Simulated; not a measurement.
# Pb3Cl6Sc, PBE: a self-consistent calculation at fixed positions

Program: an electronic-structure code (development build), plane waves with its own PAW datasets. The cell is a known structure type with other elements put in, at an estimated volume. It was generated, and needn't be a real material.

## Input

Lengths are in Å, energies in eV and positions fractional. Keys for the starting density, mixing and convergence are left out.

```yaml
crystal:
  lattice:
    - [0.0, 5.327965, 5.327965]
    - [5.327965, 0.0, 5.327965]
    - [5.327965, 5.327965, 0.0]
  atoms:
    - { symbol: Pb, position: [0.25, 0.25, 0.25] }
    - { symbol: Pb, position: [0.75, 0.75, 0.75] }
    - { symbol: Pb, position: [0.5, 0.5, 0.5] }
    - { symbol: Cl, position: [0.238, 0.762, 0.762] }
    - { symbol: Cl, position: [0.762, 0.238, 0.762] }
    - { symbol: Cl, position: [0.762, 0.238, 0.238] }
    - { symbol: Cl, position: [0.238, 0.762, 0.238] }
    - { symbol: Cl, position: [0.762, 0.762, 0.238] }
    - { symbol: Cl, position: [0.238, 0.238, 0.762] }
    - { symbol: Sc, position: [0.0, 0.0, 0.0] }
kpoints:
  mp_grid: { grid: [3, 3, 3], shift: [0.0, 0.0, 0.0] }
magnetization:
  spin_polarized: false
scf:
  occupations: { method: fermi_dirac, width: 0.1312 }
  lower_state_search: "off"
hamiltonian:
  pseudopotentials: { kind: paw }
  xc: pbe
basis:
  ecutwfc: 420
```

## Result

- Free energy: -44341.4512 eV per cell, -4434.1451 eV per atom (its zero depends on the PAW datasets)
- Energy extrapolated to zero smearing: -44341.1918 eV per cell
- Valence electrons: 95
- k-points at the start of the run: 4
- Spin: not polarised

Electrons near each atom are the smooth valence density's integral over a sphere (radii in Å: Pb 1.40, Cl 1.28, Sc 1.40). The spheres may overlap, only waves up to 11 Å⁻¹ are summed, and the values aren't ionic charges.

| Atom | Electrons |
|---|---|
| Pb 1 | 11.76 |
| Pb 2 | 11.76 |
| Pb 3 | 11.84 |
| Cl 4 | 6.21 |
| Cl 5 | 6.21 |
| Cl 6 | 6.21 |
| Cl 7 | 6.21 |
| Cl 8 | 6.21 |
| Cl 9 | 6.21 |
| Sc 10 | 9.51 |

Long-wave Fourier components of the smooth valence density, as its integral over the cell times exp(-iG·r), in electrons:

| h k l | d, Å | Re | Im |
|---|---|---|---|
| 0 0 1 | 6.152 | 0.35 | 0.00 |
| 0 1 0 | 6.152 | 0.35 | 0.00 |
| 1 0 0 | 6.152 | 0.35 | 0.00 |
| 1 1 1 | 6.152 | 0.35 | 0.00 |
| 0 1 1 | 5.328 | 9.11 | 0.00 |
| 1 0 1 | 5.328 | 9.11 | 0.00 |
| 1 1 0 | 5.328 | 9.11 | 0.00 |
| 0 1 -1 | 3.767 | 25.4 | 0.00 |
| 1 0 -1 | 3.767 | 25.4 | 0.00 |
| 1 1 2 | 3.767 | 25.4 | 0.00 |
| 1 2 1 | 3.767 | 25.4 | 0.00 |
| 1 -1 0 | 3.767 | 25.4 | 0.00 |
| 2 1 1 | 3.767 | 25.4 | 0.00 |
| 0 1 2 | 3.213 | -1.93 | 0.00 |

This state isn't known to be the ground state.
